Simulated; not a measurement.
# S4Rb4Mn2, a composed functional: a self-consistent calculation at fixed positions

Program: an electronic-structure code (development build), plane waves with its own PAW datasets. The cell is strained, with displaced atoms. It was generated, and needn't be a real material.

## Input

Lengths are in Å, energies in eV and positions fractional. Keys for the starting density, mixing and convergence are left out.

```yaml
crystal:
  lattice:
    - [0.032412, -0.031099, 6.282954]
    - [7.207871, 0.073221, 0.036654]
    - [3.655304, 6.754488, -3.155608]
  atoms:
    - { symbol: S, position: [0.931813, 0.294364, 0.821014] }
    - { symbol: S, position: [0.088545, 0.685937, 0.193241] }
    - { symbol: S, position: [0.598738, 0.111327, 0.150399] }
    - { symbol: S, position: [0.403634, 0.889514, 0.82096] }
    - { symbol: Rb, position: [0.162622, 0.198791, 0.282356] }
    - { symbol: Rb, position: [0.860489, 0.825343, 0.674043] }
    - { symbol: Rb, position: [0.362929, 0.463636, 0.737622] }
    - { symbol: Rb, position: [0.664924, 0.525073, 0.274865] }
    - { symbol: Mn, position: [0.222349, 0.993553, 0.011206] }
    - { symbol: Mn, position: [0.715147, 0.018423, 0.961047] }
kpoints:
  mp_grid: { grid: [3, 3, 3], shift: [0.0, 0.0, 0.5] }
magnetization:
  spin_polarized: false
scf:
  occupations: { method: fermi_dirac }
  lower_state_search: "off"
hamiltonian:
  pseudopotentials: { kind: paw }
  xc: { exchange: r2scan, correlation: pbesol }
basis:
  ecutwfc: 500
```

## Result

- Free energy: -24594.5158 eV per cell, -2459.4516 eV per atom (its zero depends on the PAW datasets)
- Energy extrapolated to zero smearing: -24594.3827 eV per cell
- Valence electrons: 90
- k-points at the start of the run: 14
- Spin: not polarised

Electrons near each atom are the smooth valence density's integral over a sphere (radii in Å: S 1.32, Rb 1.40, Mn 1.40). The spheres may overlap, only waves up to 11 Å⁻¹ are summed, and the values aren't ionic charges.

| Atom | Electrons |
|---|---|
| S 1 | 5.39 |
| S 2 | 5.31 |
| S 3 | 5.40 |
| S 4 | 5.37 |
| Rb 5 | 7.48 |
| Rb 6 | 7.47 |
| Rb 7 | 7.51 |
| Rb 8 | 7.49 |
| Mn 9 | 14.27 |
| Mn 10 | 14.32 |

Long-wave Fourier components of the smooth valence density, as its integral over the cell times exp(-iG·r), in electrons:

| h k l | d, Å | Re | Im |
|---|---|---|---|
| 0 0 1 | 6.701 | 30.0 | 2.01 |
| 0 1 1 | 6.402 | 23.2 | 0.43 |
| 0 1 0 | 6.294 | 22.9 | -2.15 |
| 1 0 -1 | 5.710 | -0.26 | 0.01 |
| 1 0 0 | 5.667 | 0.05 | -0.56 |
| 1 1 0 | 4.760 | -0.87 | 0.94 |
| 1 -1 -1 | 4.711 | 1.26 | 0.56 |
| 1 -1 -2 | 3.892 | 0.90 | 1.44 |
| 1 1 1 | 3.892 | -6.64 | 0.56 |
| 1 1 -1 | 3.870 | 10.5 | -2.32 |
| 0 1 2 | 3.832 | 35.1 | 1.84 |
| 1 -1 0 | 3.817 | 2.91 | -0.76 |
| 0 1 -1 | 3.763 | 28.7 | -5.98 |
| 1 0 -2 | 3.658 | 2.28 | 3.55 |

This state isn't known to be the ground state.
